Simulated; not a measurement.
# Lu2Rb2S6, HSE06: a self-consistent calculation at fixed positions

Program: an electronic-structure code (development build), plane waves with its own PAW datasets. The cell is a known structure type with other elements put in, at an estimated volume. It was generated, and needn't be a real material.

## Input

Lengths are in Å, energies in eV and positions fractional. Keys for the starting density, mixing and convergence are left out.

```yaml
crystal:
  lattice:
    - [7.189426, 0.0, 0.0]
    - [-3.594713, 6.226229, 0.0]
    - [0.0, 0.0, 6.094707]
  atoms:
    - { symbol: Lu, position: [0.0, 0.0, 0.0] }
    - { symbol: Lu, position: [0.0, 0.0, 0.5] }
    - { symbol: Rb, position: [0.3333, 0.6667, 0.75] }
    - { symbol: Rb, position: [0.6666, 0.3333, 0.25] }
    - { symbol: S, position: [0.1666, 0.3332, 0.25] }
    - { symbol: S, position: [0.8334, 0.1666, 0.75] }
    - { symbol: S, position: [0.6668, 0.8334, 0.25] }
    - { symbol: S, position: [0.8334, 0.6668, 0.75] }
    - { symbol: S, position: [0.1666, 0.8334, 0.25] }
    - { symbol: S, position: [0.3332, 0.1666, 0.75] }
kpoints:
  mp_grid: { grid: [2, 2, 2], shift: [0, 0, 0] }
magnetization:
  spin_polarized: false
scf:
  occupations: { method: fermi_dirac }
hamiltonian:
  pseudopotentials: { kind: paw }
  xc: hse06
basis:
  ecutwfc: 420
```

## Result

The hybrid ran on the mesh above. Its free energy and density were then corrected to a 3×3×3 mesh, by adding the change that a PBE run showed between the two meshes.

- Free energy: -41428.5282 eV per cell, -4142.8528 eV per atom (its zero depends on the PAW datasets)
- Valence electrons: 104
- k-points at the start of the run: 6
- Spin: not polarised

Electrons near each atom are the smooth valence density's integral over a sphere (radii in Å: Lu 1.40, Rb 1.40, S 1.32). The spheres may overlap, only waves up to 11 Å⁻¹ are summed, and the values aren't ionic charges.

| Atom | Electrons |
|---|---|
| Lu 1 | 23.18 |
| Lu 2 | 23.18 |
| Rb 3 | 7.45 |
| Rb 4 | 7.45 |
| S 5 | 5.22 |
| S 6 | 5.22 |
| S 7 | 5.22 |
| S 8 | 5.22 |
| S 9 | 5.22 |
| S 10 | 5.22 |

Long-wave Fourier components of the smooth valence density, as its integral over the cell times exp(-iG·r), in electrons:

| h k l | d, Å | Re | Im |
|---|---|---|---|
| 0 1 0 | 6.226 | 42.6 | 0.00 |
| 1 0 0 | 6.226 | 42.6 | 0.00 |
| 1 -1 0 | 6.226 | 42.6 | 0.00 |
| 0 1 1 | 4.355 | -3.20 | 0.00 |
| 0 1 -1 | 4.355 | 3.20 | 0.00 |
| 1 0 1 | 4.355 | 3.20 | 0.00 |
| 1 0 -1 | 4.355 | -3.20 | 0.00 |
| 1 -1 1 | 4.355 | -3.20 | 0.00 |
| 1 -1 -1 | 4.355 | 3.20 | 0.00 |
| 1 1 0 | 3.595 | 41.1 | 0.00 |
| 1 -2 0 | 3.595 | 41.1 | 0.00 |
| 2 -1 0 | 3.595 | 41.1 | 0.01 |
| 0 2 0 | 3.113 | 22.5 | 0.00 |
| 2 0 0 | 3.113 | 22.5 | 0.00 |

This state isn't known to be the ground state.
